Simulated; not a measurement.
# Ir3Hf, a composed functional: a self-consistent calculation at fixed positions

Program: an electronic-structure code (development build), plane waves with its own PAW datasets. The cell is disordered. It was generated, and needn't be a real material.

## Input

Lengths are in Å, energies in eV and positions fractional. Keys for the starting density, mixing and convergence are left out.

```yaml
crystal:
  lattice:
    - [3.802305, -0.490697, -0.782062]
    - [0.531377, 4.411702, 0.510579]
    - [0.78983, -0.09599, 3.769392]
  atoms:
    - { symbol: Ir, position: [0.657565, 0.103098, 0.198755] }
    - { symbol: Ir, position: [0.937143, 0.60926, 0.213885] }
    - { symbol: Ir, position: [0.552313, 0.713324, 0.7053] }
    - { symbol: Hf, position: [0.170917, 0.201835, 0.714383] }
kpoints:
  mp_grid: { grid: [5, 4, 5], shift: [0.5, 0.0, 0.5] }
magnetization:
  spin_polarized: false
scf:
  occupations: { method: fermi_dirac }
  lower_state_search: "off"
hamiltonian:
  pseudopotentials: { kind: paw }
  xc: { exchange: { rpw86: 0.18, rpbe: 0.82 }, correlation: pbe }
basis:
  ecutwfc: 420
```

## Result

- Free energy: -51625.0975 eV per cell, -12906.2744 eV per atom (its zero depends on the PAW datasets)
- Energy extrapolated to zero smearing: -51625.0367 eV per cell
- Valence electrons: 77
- k-points at the start of the run: 51
- Spin: not polarised

Electrons near each atom are the smooth valence density's integral over a sphere (radii in Å: Ir 1.40, Hf 1.40). The spheres may overlap, only waves up to 11 Å⁻¹ are summed, and the values aren't ionic charges.

| Atom | Electrons |
|---|---|
| Ir 1 | 16.35 |
| Ir 2 | 16.27 |
| Ir 3 | 16.25 |
| Hf 4 | 24.19 |

Long-wave Fourier components of the smooth valence density, as its integral over the cell times exp(-iG·r), in electrons:

| h k l | d, Å | Re | Im |
|---|---|---|---|
| 0 1 0 | 4.443 | 3.59 | -7.04 |
| 1 0 0 | 3.911 | 2.55 | 1.18 |
| 0 0 1 | 3.828 | -1.24 | 7.82 |
| 0 1 1 | 3.075 | 7.64 | 3.35 |
| 1 -1 0 | 2.983 | 8.23 | 6.31 |
| 1 1 0 | 2.890 | -21.3 | -9.38 |
| 0 1 -1 | 2.752 | -6.84 | -2.19 |
| 1 0 1 | 2.750 | 22.8 | 1.45 |
| 1 0 -1 | 2.722 | -20.7 | 9.54 |
| 1 -1 -1 | 2.434 | 5.81 | -31.7 |
| 1 1 1 | 2.401 | 27.8 | 3.28 |
| 1 -1 1 | 2.280 | -19.0 | 23.5 |
| 1 1 -1 | 2.222 | -23.3 | 10.6 |
| 0 2 0 | 2.221 | -14.0 | -23.9 |

This state isn't known to be the ground state.
